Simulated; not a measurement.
# YAs, PBE: a self-consistent calculation at fixed positions

Program: an electronic-structure code (development build), plane waves with its own PAW datasets. The cell is a known structure type with other elements put in, then strained and with its atoms displaced. It was generated, and needn't be a real material.

## Input

Lengths are in Å, energies in eV and positions fractional. Keys for the starting density, mixing and convergence are left out.

```yaml
crystal:
  lattice:
    - [-0.073281, 3.075815, 2.934466]
    - [3.082639, -0.016697, 2.877882]
    - [3.015464, 2.952056, 0.050478]
  atoms:
    - { symbol: "Y", position: [0.519575, 0.570993, 0.401365] }
    - { symbol: As, position: [0.062936, 0.96225, 0.980472] }
kpoints:
  mp_grid: { grid: [5, 5, 5], shift: [0.0, 0.0, 0.0] }
magnetization:
  spin_polarized: false
scf:
  occupations: { method: fermi_dirac }
  lower_state_search: "off"
hamiltonian:
  pseudopotentials: { kind: paw }
  xc: pbe
basis:
  ecutwfc: 420
```

## Result

- Free energy: -8707.4987 eV per cell, -4353.7494 eV per atom (its zero depends on the PAW datasets)
- Energy extrapolated to zero smearing: -8707.4979 eV per cell
- Valence electrons: 26
- k-points at the start of the run: 63
- Spin: not polarised

Electrons near each atom are the smooth valence density's integral over a sphere (radii in Å: Y 1.40, As 1.40). The spheres may overlap, only waves up to 11 Å⁻¹ are summed, and the values aren't ionic charges.

| Atom | Electrons |
|---|---|
| Y 1 | 8.84 |
| As 2 | 14.22 |

Long-wave Fourier components of the smooth valence density, as its integral over the cell times exp(-iG·r), in electrons:

| h k l | d, Å | Re | Im |
|---|---|---|---|
| 1 0 0 | 3.551 | 4.23 | -3.59 |
| 0 1 0 | 3.460 | 5.31 | 5.26 |
| 1 1 1 | 3.444 | 5.02 | -0.70 |
| 0 0 1 | 3.364 | 6.02 | -2.12 |
| 0 1 1 | 3.083 | 15.0 | 4.58 |
| 1 0 1 | 3.018 | 14.4 | -0.27 |
| 1 1 0 | 2.880 | 13.8 | -4.18 |
| 1 -1 0 | 2.208 | 9.58 | -3.55 |
| 2 1 1 | 2.122 | 9.97 | -3.35 |
| 1 1 2 | 2.109 | 9.95 | 2.61 |
| 1 0 -1 | 2.105 | 8.82 | -5.82 |
| 1 2 1 | 2.104 | 10.2 | 0.29 |
| 0 1 -1 | 2.047 | 8.66 | -1.77 |
| 1 -1 -1 | 1.874 | 2.39 | -3.80 |

This state isn't known to be the ground state.
